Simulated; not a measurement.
# SnIO, PBEsol: a self-consistent calculation at fixed positions

Program: an electronic-structure code (development build), plane waves with its own PAW datasets. The system is an isolated atom, molecule or cluster in a periodic box.

## Input

Lengths are in Å, energies in eV and positions fractional. Keys for the starting density, mixing and convergence are left out.

```yaml
crystal:
  lattice:
    - [15.546273, 0.0, 0.0]
    - [0.0, 15.546273, 0.0]
    - [0.0, 0.0, 15.546273]
  atoms:
    - { symbol: Sn, position: [0.5, 0.5, 0.5] }
    - { symbol: I, position: [0.5, 0.5, 0.665526561] }
    - { symbol: O, position: [0.5, 0.5, 0.389540886] }
kpoints:
  mp_grid: { grid: [1, 1, 1], shift: [0.0, 0.0, 0.0] }
magnetization:
  spin_polarized: false
scf:
  occupations: { method: gaussian, width: 0.022 }
  lower_state_search: "off"
hamiltonian:
  pseudopotentials: { kind: paw }
  xc: pbesol
basis:
  ecutwfc: 420
```

## Result

- Free energy: -13938.5491 eV per cell, -4646.1830 eV per atom (its zero depends on the PAW datasets)
- Energy extrapolated to zero smearing: -13938.5429 eV per cell
- Valence electrons: 37
- k-points at the start of the run: 1
- Spin: not polarised

Electrons near each atom are the smooth valence density's integral over a sphere (radii in Å: Sn 1.40, I 1.40, O 0.95). The spheres may overlap, only waves up to 11 Å⁻¹ are summed, and the values aren't ionic charges.

| Atom | Electrons |
|---|---|
| Sn 1 | 12.86 |
| I 2 | 15.12 |
| O 3 | 5.63 |

Long-wave Fourier components of the smooth valence density, as its integral over the cell times exp(-iG·r), in electrons:

| h k l | d, Å | Re | Im |
|---|---|---|---|
| 0 0 1 | 15.546 | -26.5 | 10.4 |
| 0 1 0 | 15.546 | -36.2 | 0.00 |
| 1 0 0 | 15.546 | -36.2 | 0.00 |
| 0 1 1 | 10.993 | 25.9 | -10.1 |
| 0 1 -1 | 10.993 | 25.9 | 10.1 |
| 1 0 1 | 10.993 | 25.9 | -10.1 |
| 1 0 -1 | 10.993 | 25.9 | 10.1 |
| 1 1 0 | 10.993 | 35.4 | 0.00 |
| 1 -1 0 | 10.993 | 35.4 | 0.00 |
| 1 1 1 | 8.976 | -25.4 | 9.82 |
| 1 1 -1 | 8.976 | -25.4 | -9.82 |
| 1 -1 1 | 8.976 | -25.4 | 9.82 |
| 1 -1 -1 | 8.976 | -25.4 | -9.82 |
| 0 0 2 | 7.773 | 5.69 | -7.74 |

This state isn't known to be the ground state.
